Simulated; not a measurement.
# LaO3MnVF3K, a composed functional: a self-consistent calculation at fixed positions

Program: an electronic-structure code (development build), plane waves with its own PAW datasets. The cell is a stack of two films. It was generated, and needn't be a real material.

## Input

Lengths are in Å, energies in eV and positions fractional. Keys for the starting density, mixing and convergence are left out.

```yaml
crystal:
  lattice:
    - [4.167956, -0.021915, -0.069342]
    - [-0.021915, 4.197985, 0.053679]
    - [-0.145343, 0.112512, 8.348605]
  atoms:
    - { symbol: La, position: [0.524677, 0.128213, 0.329404] }
    - { symbol: O, position: [0.035163, 0.648195, 0.320144] }
    - { symbol: O, position: [0.546528, 0.632664, 0.118754] }
    - { symbol: O, position: [0.024482, 0.145292, 0.10826] }
    - { symbol: Mn, position: [0.04151, 0.66207, 0.104115], spin: -4.5 }
    - { symbol: V, position: [0.070679, 0.676876, 0.563806], spin: 2.0 }
    - { symbol: F, position: [0.082398, 0.191728, 0.571657] }
    - { symbol: F, position: [0.07813, 0.695742, 0.825363] }
    - { symbol: F, position: [0.572706, 0.705633, 0.556025] }
    - { symbol: K, position: [0.592062, 0.188482, 0.8301] }
kpoints:
  mp_grid: { grid: [4, 4, 2], shift: [0.5, 0.0, 0.5] }
magnetization:
  spin_polarized: true
scf:
  occupations: { method: fermi_dirac }
hamiltonian:
  pseudopotentials: { kind: paw }
  xc:
    exchange: { pbe: { weight: 1.0, kappa: 1.099, mu: 0.1406 } }
    correlation: pbe
basis:
  ecutwfc: 420
```

## Result

- Free energy: -18545.1729 eV per cell, -1854.5173 eV per atom (its zero depends on the PAW datasets)
- Energy extrapolated to zero smearing: -18545.1468 eV per cell
- Valence electrons: 87
- k-points at the start of the run: 16
- Spin: collinear
- Total spin moment of the cell: about -1.0 μB

Electrons near each atom are the smooth valence density's integral over a sphere (radii in Å: La 1.40, O 0.95, Mn 1.40, V 1.40, F 0.96, K 1.40). The spheres may overlap, only waves up to 11 Å⁻¹ are summed, and the values aren't ionic charges. The spin moments are the program's own, from other spheres that don't overlap.

| Atom | Electrons | Spin moment, μB |
|---|---|---|
| La 1 | 8.04 | 0.02 |
| O 2 | 5.68 | -0.01 |
| O 3 | 5.56 | -0.02 |
| O 4 | 5.56 | -0.01 |
| Mn 5 | 14.77 | -3.05 |
| V 6 | 12.32 | 2.04 |
| F 7 | 6.72 | 0.02 |
| F 8 | 6.67 | 0.00 |
| F 9 | 6.73 | 0.02 |
| K 10 | 7.81 | 0.00 |

Long-wave Fourier components of the smooth valence density, as its integral over the cell times exp(-iG·r), in electrons:

| h k l | d, Å | Re | Im |
|---|---|---|---|
| 0 0 1 | 8.343 | -3.35 | -6.58 |
| 0 1 0 | 4.197 | -9.08 | 18.9 |
| 0 0 2 | 4.171 | 6.33 | -18.3 |
| 1 0 0 | 4.166 | 19.8 | -6.72 |
| 0 1 1 | 3.789 | 1.39 | 1.45 |
| 1 0 -1 | 3.779 | 1.88 | 4.64 |
| 0 1 -1 | 3.711 | -4.77 | -3.21 |
| 1 0 1 | 3.678 | 2.02 | 0.24 |
| 1 0 -2 | 2.999 | 11.4 | 12.4 |
| 0 1 2 | 2.998 | 9.10 | 14.5 |
| 1 -1 0 | 2.971 | -13.6 | -11.1 |
| 1 1 0 | 2.942 | -3.00 | 16.8 |
| 0 1 -2 | 2.921 | -15.2 | -1.38 |
| 1 0 2 | 2.899 | 1.24 | -17.3 |

This state isn't known to be the ground state.
